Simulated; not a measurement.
# Mg6Rb4, PBE: a self-consistent calculation at fixed positions

Program: an electronic-structure code (development build), plane waves with its own PAW datasets. The cell is a known structure type with other elements put in, at an estimated volume. It was generated, and needn't be a real material.

## Input

Lengths are in Å, energies in eV and positions fractional. Keys for the starting density, mixing and convergence are left out.

```yaml
crystal:
  lattice:
    - [7.005614, 0.0, 0.0]
    - [0.0, 7.005614, 0.0]
    - [0.0, 0.0, 7.005614]
  atoms:
    - { symbol: Mg, position: [0.0, 0.5, 0.5] }
    - { symbol: Mg, position: [0.0, 0.5, 0.0] }
    - { symbol: Mg, position: [0.5, 0.0, 0.5] }
    - { symbol: Mg, position: [0.0, 0.0, 0.5] }
    - { symbol: Mg, position: [0.5, 0.0, 0.0] }
    - { symbol: Mg, position: [0.5, 0.5, 0.0] }
    - { symbol: Rb, position: [0.25, 0.25, 0.25] }
    - { symbol: Rb, position: [0.25, 0.75, 0.75] }
    - { symbol: Rb, position: [0.75, 0.75, 0.25] }
    - { symbol: Rb, position: [0.75, 0.25, 0.75] }
kpoints:
  mp_grid: { grid: [3, 3, 3], shift: [0.5, 0.5, 0.5] }
magnetization:
  spin_polarized: false
scf:
  occupations: { method: fermi_dirac, width: 0.0104 }
  lower_state_search: "off"
hamiltonian:
  pseudopotentials: { kind: paw }
  xc: pbe
basis:
  ecutwfc: 420
```

## Result

- Free energy: -24600.9379 eV per cell, -2460.0938 eV per atom (its zero depends on the PAW datasets)
- Energy extrapolated to zero smearing: -24600.9335 eV per cell
- Valence electrons: 96
- k-points at the start of the run: 4
- Spin: not polarised

Electrons near each atom are the smooth valence density's integral over a sphere (radii in Å: Mg 1.40, Rb 1.40). The spheres may overlap, only waves up to 11 Å⁻¹ are summed, and the values aren't ionic charges.

| Atom | Electrons |
|---|---|
| Mg 1 | 8.89 |
| Mg 2 | 8.89 |
| Mg 3 | 8.89 |
| Mg 4 | 8.89 |
| Mg 5 | 8.89 |
| Mg 6 | 8.89 |
| Rb 7 | 7.57 |
| Rb 8 | 7.57 |
| Rb 9 | 7.57 |
| Rb 10 | 7.57 |

Long-wave Fourier components of the smooth valence density, as its integral over the cell times exp(-iG·r), in electrons:

| h k l | d, Å | Re | Im |
|---|---|---|---|
| 0 1 1 | 4.954 | -17.2 | 0.00 |
| 0 1 -1 | 4.954 | -17.2 | 0.00 |
| 1 0 1 | 4.954 | -17.2 | 0.00 |
| 1 0 -1 | 4.954 | -17.2 | 0.00 |
| 1 1 0 | 4.954 | -17.2 | 0.00 |
| 1 -1 0 | 4.954 | -17.2 | 0.00 |
| 1 1 1 | 4.045 | 0.00 | 21.9 |
| 1 1 -1 | 4.045 | 0.00 | -21.9 |
| 1 -1 1 | 4.045 | 0.00 | -21.9 |
| 1 -1 -1 | 4.045 | 0.00 | 21.9 |
| 0 0 2 | 3.503 | 25.3 | 0.00 |
| 0 2 0 | 3.503 | 25.3 | 0.00 |
| 2 0 0 | 3.503 | 25.3 | 0.00 |
| 1 1 2 | 2.860 | -13.7 | 0.00 |

This state isn't known to be the ground state.
